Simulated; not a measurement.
# Cd2Cr4S8, r2SCAN: a self-consistent calculation at fixed positions

Program: an electronic-structure code (development build), plane waves with its own PAW datasets. The cell is a known structure type with other elements put in, then strained and with its atoms displaced. It was generated, and needn't be a real material.

## Input

Lengths are in Å, energies in eV and positions fractional. Keys for the starting density, mixing and convergence are left out.

```yaml
crystal:
  lattice:
    - [-0.090412, 5.038602, 5.109227]
    - [5.120047, -0.06745, 5.086265]
    - [5.170555, 5.066146, -0.117957]
  atoms:
    - { symbol: Cd, position: [0.023128, 0.997197, 0.998279] }
    - { symbol: Cd, position: [0.254094, 0.222793, 0.262709] }
    - { symbol: Cr, position: [0.632191, 0.670888, 0.599163] }
    - { symbol: Cr, position: [0.134869, 0.611377, 0.621955] }
    - { symbol: Cr, position: [0.64952, 0.630257, 0.112272] }
    - { symbol: Cr, position: [0.663032, 0.133818, 0.615204] }
    - { symbol: S, position: [0.396083, 0.36394, 0.380653] }
    - { symbol: S, position: [0.447475, 0.825815, 0.856695] }
    - { symbol: S, position: [0.394004, 0.380187, 0.831548] }
    - { symbol: S, position: [0.855847, 0.400998, 0.889593] }
    - { symbol: S, position: [0.830305, 0.401039, 0.404153] }
    - { symbol: S, position: [0.843233, 0.884877, 0.879692] }
    - { symbol: S, position: [0.399118, 0.844844, 0.415236] }
    - { symbol: S, position: [0.863911, 0.862845, 0.37119] }
kpoints:
  mp_grid: { grid: [3, 3, 3], shift: [0.0, 0.0, 0.5] }
magnetization:
  spin_polarized: false
scf:
  occupations: { method: fermi_dirac, width: 0.0929 }
  lower_state_search: "off"
hamiltonian:
  pseudopotentials: { kind: paw }
  xc: r2scan
basis:
  ecutwfc: 500
```

## Result

- Free energy: -37316.4036 eV per cell, -2665.4574 eV per atom (its zero depends on the PAW datasets)
- Energy extrapolated to zero smearing: -37316.0992 eV per cell
- Valence electrons: 144
- k-points at the start of the run: 14
- Spin: not polarised

Electrons near each atom are the smooth valence density's integral over a sphere (radii in Å: Cd 1.40, Cr 1.40, S 1.32). The spheres may overlap, only waves up to 11 Å⁻¹ are summed, and the values aren't ionic charges.

| Atom | Electrons |
|---|---|
| Cd 1 | 19.00 |
| Cd 2 | 18.97 |
| Cr 3 | 13.81 |
| Cr 4 | 12.98 |
| Cr 5 | 13.31 |
| Cr 6 | 13.29 |
| S 7 | 5.37 |
| S 8 | 5.49 |
| S 9 | 5.34 |
| S 10 | 5.40 |
| S 11 | 5.47 |
| S 12 | 5.48 |
| S 13 | 5.59 |
| S 14 | 5.52 |

Long-wave Fourier components of the smooth valence density, as its integral over the cell times exp(-iG·r), in electrons:

| h k l | d, Å | Re | Im |
|---|---|---|---|
| 0 0 1 | 6.014 | -4.94 | 0.95 |
| 1 0 0 | 5.971 | -1.85 | 5.52 |
| 0 1 0 | 5.938 | 2.23 | 4.03 |
| 1 1 1 | 5.834 | -2.02 | -0.78 |
| 0 1 1 | 5.189 | -0.79 | -1.30 |
| 1 1 0 | 5.155 | -3.38 | -4.34 |
| 1 0 1 | 5.085 | 2.32 | -0.38 |
| 1 0 -1 | 3.708 | 30.6 | -0.40 |
| 0 1 -1 | 3.655 | 29.0 | 2.99 |
| 1 -1 0 | 3.647 | 30.8 | 0.35 |
| 1 1 2 | 3.617 | 29.3 | -7.30 |
| 1 2 1 | 3.608 | 30.4 | 11.9 |
| 2 1 1 | 3.587 | 28.4 | -8.09 |
| 1 -1 -1 | 3.147 | 35.5 | 21.6 |

This state isn't known to be the ground state.
